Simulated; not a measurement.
# TiCs2Cl6, PBEsol: a self-consistent calculation at fixed positions

Program: an electronic-structure code (development build), plane waves with its own PAW datasets. The cell matches entry 1010194 of the Crystallography Open Database, at 1.047 times its volume per atom.

## Input

Lengths are in Å, energies in eV and positions fractional. Keys for the starting density, mixing and convergence are left out.

```yaml
crystal:
  lattice:
    - [0.0, 5.18841, 5.18841]
    - [5.18841, 0.0, 5.18841]
    - [5.18841, 5.18841, 0.0]
  atoms:
    - { symbol: Ti, position: [0.0, 0.0, 0.0] }
    - { symbol: Cs, position: [0.25, 0.25, 0.25] }
    - { symbol: Cs, position: [0.75, 0.75, 0.75] }
    - { symbol: Cl, position: [0.77, 0.23, 0.23] }
    - { symbol: Cl, position: [0.23, 0.77, 0.23] }
    - { symbol: Cl, position: [0.23, 0.77, 0.77] }
    - { symbol: Cl, position: [0.77, 0.23, 0.77] }
    - { symbol: Cl, position: [0.23, 0.23, 0.77] }
    - { symbol: Cl, position: [0.77, 0.77, 0.23] }
kpoints:
  mp_grid: { grid: [3, 3, 3], shift: [0.0, 0.0, 0.0] }
magnetization:
  spin_polarized: true
  magnetic_field: -5.64
scf:
  occupations: { method: methfessel_paxton, width: 0.2009 }
hamiltonian:
  pseudopotentials: { kind: paw }
  xc: pbesol
basis:
  ecutwfc: 420
```

## Result

- Free energy: -20027.0797 eV per cell, -2225.2311 eV per atom (its zero depends on the PAW datasets)
- Energy extrapolated to zero smearing: -20027.0797 eV per cell
- Valence electrons: 72
- k-points at the start of the run: 4
- Spin: collinear, with every site's spin moment under 0.01 μB

Electrons near each atom are the smooth valence density's integral over a sphere (radii in Å: Ti 1.40, Cs 1.40, Cl 1.28). The spheres may overlap, only waves up to 11 Å⁻¹ are summed, and the values aren't ionic charges.

| Atom | Electrons |
|---|---|
| Ti 1 | 10.93 |
| Cs 2 | 6.68 |
| Cs 3 | 6.68 |
| Cl 4 | 6.19 |
| Cl 5 | 6.19 |
| Cl 6 | 6.19 |
| Cl 7 | 6.19 |
| Cl 8 | 6.19 |
| Cl 9 | 6.19 |

Long-wave Fourier components of the smooth valence density, as its integral over the cell times exp(-iG·r), in electrons:

| h k l | d, Å | Re | Im |
|---|---|---|---|
| 0 0 1 | 5.991 | 14.6 | 0.00 |
| 0 1 0 | 5.991 | 14.6 | 0.00 |
| 1 0 0 | 5.991 | 14.6 | 0.00 |
| 1 1 1 | 5.991 | 14.6 | 0.00 |
| 0 1 1 | 5.188 | 9.32 | 0.00 |
| 1 0 1 | 5.188 | 9.32 | 0.00 |
| 1 1 0 | 5.188 | 9.32 | 0.00 |
| 0 1 -1 | 3.669 | 8.19 | 0.00 |
| 1 0 -1 | 3.669 | 8.19 | 0.00 |
| 1 1 2 | 3.669 | 8.19 | 0.00 |
| 1 2 1 | 3.669 | 8.19 | 0.00 |
| 1 -1 0 | 3.669 | 8.19 | 0.00 |
| 2 1 1 | 3.669 | 8.19 | 0.00 |
| 0 1 2 | 3.129 | 6.42 | 0.00 |

This state isn't known to be the ground state.
